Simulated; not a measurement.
# Fe2Li2As2, r2SCAN: a self-consistent calculation at fixed positions

Program: an electronic-structure code (development build), plane waves with its own PAW datasets. The cell is strained, with displaced atoms. It was generated, and needn't be a real material.

## Input

Lengths are in Å, energies in eV and positions fractional. Keys for the starting density, mixing and convergence are left out.

```yaml
crystal:
  lattice:
    - [3.728008, -0.08665, -0.054782]
    - [-0.08665, 3.640809, -0.057726]
    - [-0.092111, -0.097061, 6.309447]
  atoms:
    - { symbol: Fe, position: [0.00306, 0.012591, 0.022717] }
    - { symbol: Fe, position: [0.496572, 0.484435, 0.992779] }
    - { symbol: Li, position: [0.497808, 0.01815, 0.776932] }
    - { symbol: Li, position: [0.996575, 0.486347, 0.246701] }
    - { symbol: As, position: [0.487582, 0.006977, 0.235485] }
    - { symbol: As, position: [0.008791, 0.492984, 0.766069] }
kpoints:
  mp_grid: { grid: [5, 5, 3], shift: [0.5, 0.5, 0.5] }
magnetization:
  spin_polarized: false
scf:
  occupations: { method: fermi_dirac }
  lower_state_search: "off"
hamiltonian:
  pseudopotentials: { kind: paw }
  xc: r2scan
basis:
  ecutwfc: 500
```

## Result

- Free energy: -19111.4436 eV per cell, -3185.2406 eV per atom (its zero depends on the PAW datasets)
- Energy extrapolated to zero smearing: -19111.3792 eV per cell
- Valence electrons: 68
- k-points at the start of the run: 38
- Spin: not polarised

Electrons near each atom are the smooth valence density's integral over a sphere (radii in Å: Fe 1.40, Li 1.40, As 1.40). The spheres may overlap, only waves up to 11 Å⁻¹ are summed, and the values aren't ionic charges.

| Atom | Electrons |
|---|---|
| Fe 1 | 16.37 |
| Fe 2 | 16.36 |
| Li 3 | 3.47 |
| Li 4 | 3.37 |
| As 5 | 14.52 |
| As 6 | 14.40 |

Long-wave Fourier components of the smooth valence density, as its integral over the cell times exp(-iG·r), in electrons:

| h k l | d, Å | Re | Im |
|---|---|---|---|
| 0 0 1 | 6.305 | 32.4 | -1.47 |
| 1 0 0 | 3.724 | 0.01 | -2.02 |
| 0 1 0 | 3.636 | 0.02 | -3.69 |
| 1 0 -1 | 3.250 | -0.11 | -15.5 |
| 0 1 -1 | 3.195 | 0.12 | 17.0 |
| 1 0 1 | 3.164 | -0.49 | 14.0 |
| 0 0 2 | 3.152 | -1.01 | -1.50 |
| 0 1 1 | 3.107 | 0.07 | -21.2 |
| 1 -1 0 | 2.666 | -0.56 | -0.50 |
| 1 1 0 | 2.542 | -0.68 | 0.00 |
| 1 -1 1 | 2.457 | 16.5 | -1.17 |
| 1 -1 -1 | 2.454 | 19.4 | 0.72 |
| 1 0 -2 | 2.443 | -0.39 | 1.88 |
| 0 1 -2 | 2.421 | -0.20 | 5.54 |

This state isn't known to be the ground state.
